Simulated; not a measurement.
# Ba2H2I2Li3Ga2, a composed functional: a self-consistent calculation at fixed positions

Program: an electronic-structure code (development build), plane waves with its own PAW datasets. The cell is a stack of two films. It was generated, and needn't be a real material.

## Input

Lengths are in Å, energies in eV and positions fractional. Keys for the starting density, mixing and convergence are left out.

```yaml
crystal:
  lattice:
    - [4.66935, 0.025717, 0.033155]
    - [-0.028255, -4.947296, -0.06475]
    - [0.083914, 0.149169, 11.840159]
  atoms:
    - { symbol: Ba, position: [0.7791, 0.609755, 0.470119] }
    - { symbol: Ba, position: [0.326624, 0.109596, 0.203276] }
    - { symbol: H, position: [0.291419, 0.648555, 0.349554] }
    - { symbol: H, position: [0.799426, 0.058983, 0.338098] }
    - { symbol: I, position: [0.819365, 0.60249, 0.150224] }
    - { symbol: I, position: [0.285419, 0.114589, 0.543253] }
    - { symbol: Li, position: [0.044638, 0.810066, 0.971187] }
    - { symbol: Li, position: [0.060782, 0.267818, 0.837284] }
    - { symbol: Li, position: [0.522431, 0.552603, 0.887842] }
    - { symbol: Ga, position: [0.046647, 0.747601, 0.723969] }
    - { symbol: Ga, position: [0.498263, 0.007718, 0.783963] }
kpoints:
  mp_grid: { grid: [4, 4, 2], shift: [0.5, 0.5, 0.5] }
magnetization:
  spin_polarized: false
scf:
  occupations: { method: gaussian, width: 0.0173 }
  lower_state_search: "off"
hamiltonian:
  pseudopotentials: { kind: paw }
  xc: { exchange: rpw86, correlation: pbe }
basis:
  ecutwfc: 420
```

## Result

- Free energy: -35424.3921 eV per cell, -3220.3993 eV per atom (its zero depends on the PAW datasets)
- Energy extrapolated to zero smearing: -35424.3921 eV per cell
- Valence electrons: 91
- k-points at the start of the run: 16
- Spin: not polarised

Electrons near each atom are the smooth valence density's integral over a sphere (radii in Å: Ba 1.40, H 0.66, I 1.40, Li 1.40, Ga 1.40). The spheres may overlap, only waves up to 11 Å⁻¹ are summed, and the values aren't ionic charges.

| Atom | Electrons |
|---|---|
| Ba 1 | 7.34 |
| Ba 2 | 7.33 |
| H 3 | 0.62 |
| H 4 | 0.62 |
| I 5 | 15.18 |
| I 6 | 15.14 |
| Li 7 | 2.65 |
| Li 8 | 2.68 |
| Li 9 | 2.59 |
| Ga 10 | 11.90 |
| Ga 11 | 11.91 |

Long-wave Fourier components of the smooth valence density, as its integral over the cell times exp(-iG·r), in electrons:

| h k l | d, Å | Re | Im |
|---|---|---|---|
| 0 0 1 | 11.836 | -6.59 | 8.68 |
| 0 0 2 | 5.918 | -12.2 | -14.0 |
| 0 1 0 | 4.946 | 8.99 | 10.9 |
| 1 0 0 | 4.669 | 2.64 | -4.84 |
| 0 1 -1 | 4.606 | -5.96 | -8.85 |
| 0 1 1 | 4.522 | -11.7 | 24.0 |
| 1 0 1 | 4.364 | 14.8 | 9.38 |
| 1 0 -1 | 4.323 | -11.3 | 14.5 |
| 0 0 3 | 3.945 | -29.3 | -8.97 |
| 0 1 -2 | 3.844 | -8.21 | -13.9 |
| 0 1 2 | 3.748 | -1.06 | -6.26 |
| 1 0 2 | 3.691 | -0.47 | -11.7 |
| 1 0 -2 | 3.641 | -0.80 | 5.76 |
| 1 -1 0 | 3.414 | -0.07 | -36.6 |

This state isn't known to be the ground state.
